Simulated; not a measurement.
# MgSnNi2, HSE06: a self-consistent calculation at fixed positions

Program: an electronic-structure code (development build), plane waves with its own PAW datasets. The cell is strained, with displaced atoms. It was generated, and needn't be a real material.

## Input

Lengths are in Å, energies in eV and positions fractional. Keys for the starting density, mixing and convergence are left out.

```yaml
crystal:
  lattice:
    - [-0.09638, 3.12851, 3.161562]
    - [3.094428, -0.02593, 3.091112]
    - [3.071714, 3.035346, -0.003216]
  atoms:
    - { symbol: Mg, position: [0.508197, 0.478217, 0.492546] }
    - { symbol: Sn, position: [0.017275, 0.983685, 0.00631] }
    - { symbol: Ni, position: [0.22595, 0.232926, 0.276451] }
    - { symbol: Ni, position: [0.779344, 0.752406, 0.742371] }
kpoints:
  mp_grid: { grid: [3, 3, 3], shift: [0, 0, 0] }
magnetization:
  spin_polarized: false
scf:
  occupations: { method: fermi_dirac, width: 0.0483 }
hamiltonian:
  pseudopotentials: { kind: paw }
  xc: hse06
basis:
  ecutwfc: 420
```

## Result

The hybrid ran on the mesh above. Its free energy and density were then corrected to a 5×5×5 mesh, by adding the change that a PBE run showed between the two meshes.

- Free energy: -19628.9653 eV per cell, -4907.2413 eV per atom (its zero depends on the PAW datasets)
- Valence electrons: 60
- k-points at the start of the run: 14
- Spin: not polarised

Electrons near each atom are the smooth valence density's integral over a sphere (radii in Å: Mg 1.40, Sn 1.40, Ni 1.38). The spheres may overlap, only waves up to 11 Å⁻¹ are summed, and the values aren't ionic charges.

| Atom | Electrons |
|---|---|
| Mg 1 | 9.13 |
| Sn 2 | 12.39 |
| Ni 3 | 17.69 |
| Ni 4 | 17.68 |

Long-wave Fourier components of the smooth valence density, as its integral over the cell times exp(-iG·r), in electrons:

| h k l | d, Å | Re | Im |
|---|---|---|---|
| 1 0 0 | 3.700 | 6.77 | -0.72 |
| 0 1 0 | 3.591 | 3.55 | -0.01 |
| 0 0 1 | 3.555 | -1.51 | -0.54 |
| 1 1 1 | 3.551 | -1.89 | -1.33 |
| 0 1 1 | 3.129 | -12.4 | 2.24 |
| 1 1 0 | 3.127 | -11.6 | -0.23 |
| 1 0 1 | 3.093 | -12.2 | 0.83 |
| 1 -1 0 | 2.242 | 34.7 | -3.84 |
| 1 0 -1 | 2.237 | 34.2 | -0.07 |
| 2 1 1 | 2.222 | 33.9 | -1.44 |
| 1 2 1 | 2.187 | 33.9 | 2.30 |
| 0 1 -1 | 2.176 | 33.8 | 3.70 |
| 1 1 2 | 2.159 | 33.9 | -1.41 |
| 1 -1 -1 | 1.921 | -4.89 | 0.47 |

This state isn't known to be the ground state.
